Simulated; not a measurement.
# Gd2Pd6B2, r2SCAN: a self-consistent calculation at fixed positions

Program: an electronic-structure code (development build), plane waves with its own PAW datasets. The cell is disordered. It was generated, and needn't be a real material.

## Input

Lengths are in Å, energies in eV and positions fractional. Keys for the starting density, mixing and convergence are left out.

```yaml
crystal:
  lattice:
    - [6.534562, 0.753233, 0.534923]
    - [0.541664, 5.104692, 0.333283]
    - [-0.451872, -1.325069, 4.398945]
  atoms:
    - { symbol: Gd, position: [0.596768, 0.862432, 0.017835] }
    - { symbol: Gd, position: [0.308318, 0.422502, 0.253645] }
    - { symbol: Pd, position: [0.792802, 0.946478, 0.555295] }
    - { symbol: Pd, position: [0.535146, 0.352133, 0.751378] }
    - { symbol: Pd, position: [0.833546, 0.301761, 0.076181] }
    - { symbol: Pd, position: [0.319928, 0.968767, 0.474974] }
    - { symbol: Pd, position: [0.078814, 0.380951, 0.736595] }
    - { symbol: Pd, position: [0.027049, 0.864454, 0.148149] }
    - { symbol: B, position: [0.301274, 0.706053, 0.757062] }
    - { symbol: B, position: [0.079229, 0.977212, 0.757546] }
kpoints:
  mp_grid: { grid: [3, 4, 4], shift: [0.5, 0.0, 0.0] }
magnetization:
  spin_polarized: false
scf:
  occupations: { method: fermi_dirac }
  lower_state_search: standard
hamiltonian:
  pseudopotentials: { kind: paw }
  xc: r2scan
basis:
  ecutwfc: 500
```

## Result

- Free energy: -60903.1694 eV per cell, -6090.3169 eV per atom (its zero depends on the PAW datasets)
- Energy extrapolated to zero smearing: -60903.0015 eV per cell
- Valence electrons: 150
- k-points at the start of the run: 26
- Spin: not polarised

Electrons near each atom are the smooth valence density's integral over a sphere (radii in Å: Gd 1.40, Pd 1.40, B 1.15). The spheres may overlap, only waves up to 11 Å⁻¹ are summed, and the values aren't ionic charges.

| Atom | Electrons |
|---|---|
| Gd 1 | 16.17 |
| Gd 2 | 16.21 |
| Pd 3 | 17.73 |
| Pd 4 | 17.86 |
| Pd 5 | 17.64 |
| Pd 6 | 17.94 |
| Pd 7 | 17.66 |
| Pd 8 | 17.86 |
| B 9 | 3.10 |
| B 10 | 3.23 |

Long-wave Fourier components of the smooth valence density, as its integral over the cell times exp(-iG·r), in electrons:

| h k l | d, Å | Re | Im |
|---|---|---|---|
| 1 0 0 | 6.434 | 2.98 | -1.14 |
| 0 1 0 | 4.883 | 12.3 | -10.8 |
| 0 0 1 | 4.489 | 5.90 | 2.52 |
| 1 1 0 | 4.373 | 2.68 | 13.6 |
| 0 1 -1 | 3.759 | -28.9 | 7.70 |
| 1 0 -1 | 3.682 | 12.6 | 22.9 |
| 1 0 1 | 3.680 | -2.29 | 9.97 |
| 1 -1 0 | 3.538 | 2.57 | 11.9 |
| 1 1 -1 | 3.511 | 4.92 | 2.10 |
| 2 0 0 | 3.217 | 0.05 | 3.58 |
| 1 -1 1 | 3.032 | -10.8 | 2.58 |
| 2 1 0 | 3.002 | 0.06 | 6.50 |
| 0 1 1 | 2.983 | 0.07 | -10.2 |
| 1 1 1 | 2.854 | 8.65 | -13.3 |

This state isn't known to be the ground state.
